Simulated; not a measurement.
# Cs2S4Ag6, a composed functional: a self-consistent calculation at fixed positions

Program: an electronic-structure code (development build), plane waves with its own PAW datasets. The cell is a known structure type with other elements put in, at an estimated volume, with no exact symmetry. It was generated, and needn't be a real material. It carries a charge of +2 e.

## Input

Lengths are in Å, energies in eV and positions fractional. Keys for the starting density, mixing and convergence are left out.

```yaml
crystal:
  lattice:
    - [0.00127039, 4.13130349, -0.06947511]
    - [7.70879768, -2.06327702, 0.15746885]
    - [3.21930334, 0.13381367, -8.21891871]
  atoms:
    - { symbol: Cs, position: [0.121259, 0.29357, 0.949349] }
    - { symbol: Cs, position: [0.862081, 0.741405, 0.041439] }
    - { symbol: S, position: [0.205534, 0.387241, 0.319283] }
    - { symbol: S, position: [0.786428, 0.61939, 0.669409] }
    - { symbol: Ag, position: [0.624359, 0.193784, 0.355715] }
    - { symbol: Ag, position: [0.388355, 0.799781, 0.634134] }
    - { symbol: Ag, position: [0.669242, 0.373512, 0.579888] }
    - { symbol: Ag, position: [0.272292, 0.61785, 0.436098] }
    - { symbol: Ag, position: [0.020184, 0.115026, 0.58996] }
    - { symbol: Ag, position: [0.913599, 0.893234, 0.392867] }
    - { symbol: S, position: [0.530022, 0.051983, 0.765994] }
    - { symbol: S, position: [0.515044, 0.943562, 0.240987] }
kpoints:
  mp_grid: { grid: [5, 3, 2], shift: [0.0, 0.5, 0.0] }
magnetization:
  spin_polarized: false
scf:
  occupations: { method: gaussian, width: 0.0424 }
  lower_state_search: "off"
hamiltonian:
  pseudopotentials: { kind: paw }
  xc: { exchange: { pbe: 0.81, b88: 0.19 }, correlation: lyp }
total_charge: 2
basis:
  ecutwfc: 420
```

## Result

- Free energy: -60526.1476 eV per cell, -5043.8456 eV per atom (its zero depends on the PAW datasets)
- Energy extrapolated to zero smearing: -60526.1448 eV per cell
- Valence electrons: 154
- k-points at the start of the run: 16
- Spin: not polarised

Electrons near each atom are the smooth valence density's integral over a sphere (radii in Å: Cs 1.40, S 1.32, Ag 1.40). The spheres may overlap, only waves up to 11 Å⁻¹ are summed, and the values aren't ionic charges.

| Atom | Electrons |
|---|---|
| Cs 1 | 6.65 |
| Cs 2 | 6.66 |
| S 3 | 5.32 |
| S 4 | 5.40 |
| Ag 5 | 18.13 |
| Ag 6 | 18.15 |
| Ag 7 | 18.21 |
| Ag 8 | 18.19 |
| Ag 9 | 18.16 |
| Ag 10 | 18.27 |
| S 11 | 5.29 |
| S 12 | 5.43 |

Long-wave Fourier components of the smooth valence density, as the integral over the cell of the density times exp(-iG·r), in electrons:

| h k l | d, Å | Re | Im |
|---|---|---|---|
| 0 0 1 | 8.266 | -73.4 | -0.46 |
| 0 1 0 | 7.223 | 12.9 | -0.60 |
| 0 1 1 | 6.730 | -4.80 | -2.87 |
| 0 1 -1 | 4.687 | -3.24 | 3.30 |
| 0 1 2 | 4.293 | -9.64 | 3.97 |
| 0 0 2 | 4.133 | 18.8 | -0.67 |
| 1 -1 0 | 3.982 | -9.78 | 8.24 |
| 1 0 0 | 3.959 | -2.93 | 6.40 |
| 0 2 1 | 3.839 | 2.03 | 1.74 |
| 1 0 1 | 3.762 | 8.47 | -4.73 |
| 1 -1 -1 | 3.682 | 7.83 | -4.20 |
| 0 2 0 | 3.611 | -17.7 | 0.68 |
| 1 -1 1 | 3.500 | 9.27 | -4.95 |
| 1 0 -1 | 3.405 | -0.63 | 0.52 |

This state isn't known to be the ground state.
